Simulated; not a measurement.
# Mn2Se2, a composed functional: a self-consistent calculation at fixed positions

Program: an electronic-structure code (development build), plane waves with its own PAW datasets. The cell is strained, with displaced atoms. It was generated, and needn't be a real material.

## Input

Lengths are in Å, energies in eV and positions fractional. Keys for the starting density, mixing and convergence are left out.

```yaml
crystal:
  lattice:
    - [-2.707076, 0.000808, 2.708506]
    - [2.705963, -0.006912, 2.707394]
    - [-0.00772, 5.40733, -0.006103]
  atoms:
    - { symbol: Mn, position: [0.907729, 0.951627, 0.008996] }
    - { symbol: Mn, position: [0.484038, 0.500538, 0.575848] }
    - { symbol: Se, position: [0.976509, 0.014436, 0.587606] }
    - { symbol: Se, position: [0.435892, 0.440951, 0.04711] }
kpoints:
  mp_grid: { grid: [5, 5, 4], shift: [0.0, 0.5, 0.5] }
magnetization:
  spin_polarized: false
scf:
  occupations: { method: fermi_dirac }
  lower_state_search: "off"
hamiltonian:
  pseudopotentials: { kind: paw }
  xc: { exchange: r2scan, correlation: pbesol }
basis:
  ecutwfc: 500
```

## Result

- Free energy: -18781.0223 eV per cell, -4695.2556 eV per atom (its zero depends on the PAW datasets)
- Energy extrapolated to zero smearing: -18780.8629 eV per cell
- Valence electrons: 62
- k-points at the start of the run: 50
- Spin: not polarised

Electrons near each atom are the smooth valence density's integral over a sphere (radii in Å: Mn 1.40, Se 1.40). The spheres may overlap, only waves up to 11 Å⁻¹ are summed, and the values aren't ionic charges.

| Atom | Electrons |
|---|---|
| Mn 1 | 14.20 |
| Mn 2 | 14.08 |
| Se 3 | 15.21 |
| Se 4 | 15.12 |

Long-wave Fourier components of the smooth valence density, as its integral over the cell times exp(-iG·r), in electrons:

| h k l | d, Å | Re | Im |
|---|---|---|---|
| 0 0 1 | 5.407 | 2.91 | 8.56 |
| 1 0 0 | 3.829 | -1.01 | 2.23 |
| 0 1 0 | 3.828 | 0.26 | -2.12 |
| 0 1 -1 | 3.130 | 0.61 | -3.35 |
| 1 0 1 | 3.126 | -2.37 | 4.67 |
| 1 0 -1 | 3.124 | 0.34 | -2.30 |
| 0 1 1 | 3.119 | -0.39 | 3.60 |
| 1 1 0 | 2.708 | 33.2 | 16.1 |
| 1 -1 0 | 2.707 | 38.9 | 6.36 |
| 0 0 2 | 2.704 | 28.2 | -23.6 |
| 1 1 -1 | 2.424 | -5.31 | 5.11 |
| 1 -1 1 | 2.423 | 0.53 | 5.81 |
| 1 1 1 | 2.419 | -2.22 | 18.7 |
| 1 -1 -1 | 2.417 | 3.26 | -5.68 |

This state isn't known to be the ground state.
